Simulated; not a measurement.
# Ge2Ir2Tb, PBEsol: a self-consistent calculation at fixed positions

Program: an electronic-structure code (development build), plane waves with its own PAW datasets. The cell is a known structure type with other elements put in, at an estimated volume. It was generated, and needn't be a real material.

## Input

Lengths are in Å, energies in eV and positions fractional. Keys for the starting density, mixing and convergence are left out.

```yaml
crystal:
  lattice:
    - [0.0, 4.127889, 0.0]
    - [4.127889, 0.0, 0.0]
    - [2.063945, 2.063945, -5.152343]
  atoms:
    - { symbol: Ge, position: [0.38, 0.38, 0.24] }
    - { symbol: Ge, position: [0.62, 0.62, 0.76] }
    - { symbol: Ir, position: [0.75, 0.25, 0.5] }
    - { symbol: Ir, position: [0.25, 0.75, 0.5] }
    - { symbol: Tb, position: [0.0, 0.0, 0.0] }
kpoints:
  mp_grid: { grid: [5, 5, 4], shift: [0.0, 0.0, 0.5] }
magnetization:
  spin_polarized: false
scf:
  occupations: { method: fermi_dirac, width: 0.128 }
  lower_state_search: "off"
hamiltonian:
  pseudopotentials: { kind: paw }
  xc: pbesol
basis:
  ecutwfc: 420
```

## Result

- Free energy: -41941.4217 eV per cell, -8388.2843 eV per atom (its zero depends on the PAW datasets)
- Energy extrapolated to zero smearing: -41940.8495 eV per cell
- Valence electrons: 81
- k-points at the start of the run: 30
- Spin: not polarised

Electrons near each atom are the smooth valence density's integral over a sphere (radii in Å: Ge 1.40, Ir 1.40, Tb 1.40). The spheres may overlap, only waves up to 11 Å⁻¹ are summed, and the values aren't ionic charges.

| Atom | Electrons |
|---|---|
| Ge 1 | 13.56 |
| Ge 2 | 13.56 |
| Ir 3 | 16.16 |
| Ir 4 | 16.16 |
| Tb 5 | 16.96 |

Long-wave Fourier components of the smooth valence density, as the integral over the cell of the density times exp(-iG·r), in electrons:

| h k l | d, Å | Re | Im |
|---|---|---|---|
| 0 0 1 | 5.152 | -11.0 | 0.00 |
| 0 1 0 | 3.832 | -2.22 | 0.00 |
| 1 0 0 | 3.832 | -2.22 | 0.00 |
| 0 1 1 | 3.832 | -2.22 | 0.00 |
| 1 0 1 | 3.832 | -2.22 | 0.00 |
| 1 1 1 | 2.919 | 11.0 | 0.00 |
| 1 -1 0 | 2.919 | 11.0 | 0.00 |
| 0 1 -1 | 2.640 | 21.8 | 0.00 |
| 1 0 -1 | 2.640 | 21.8 | 0.00 |
| 0 1 2 | 2.640 | 21.8 | 0.00 |
| 1 0 2 | 2.640 | 21.8 | 0.00 |
| 0 0 2 | 2.576 | 9.29 | 0.00 |
| 1 1 0 | 2.540 | 27.6 | 0.00 |
| 1 -1 1 | 2.540 | 27.6 | 0.00 |

This state isn't known to be the ground state. Spin polarisation was switched off, and a magnetic state may lie much lower.
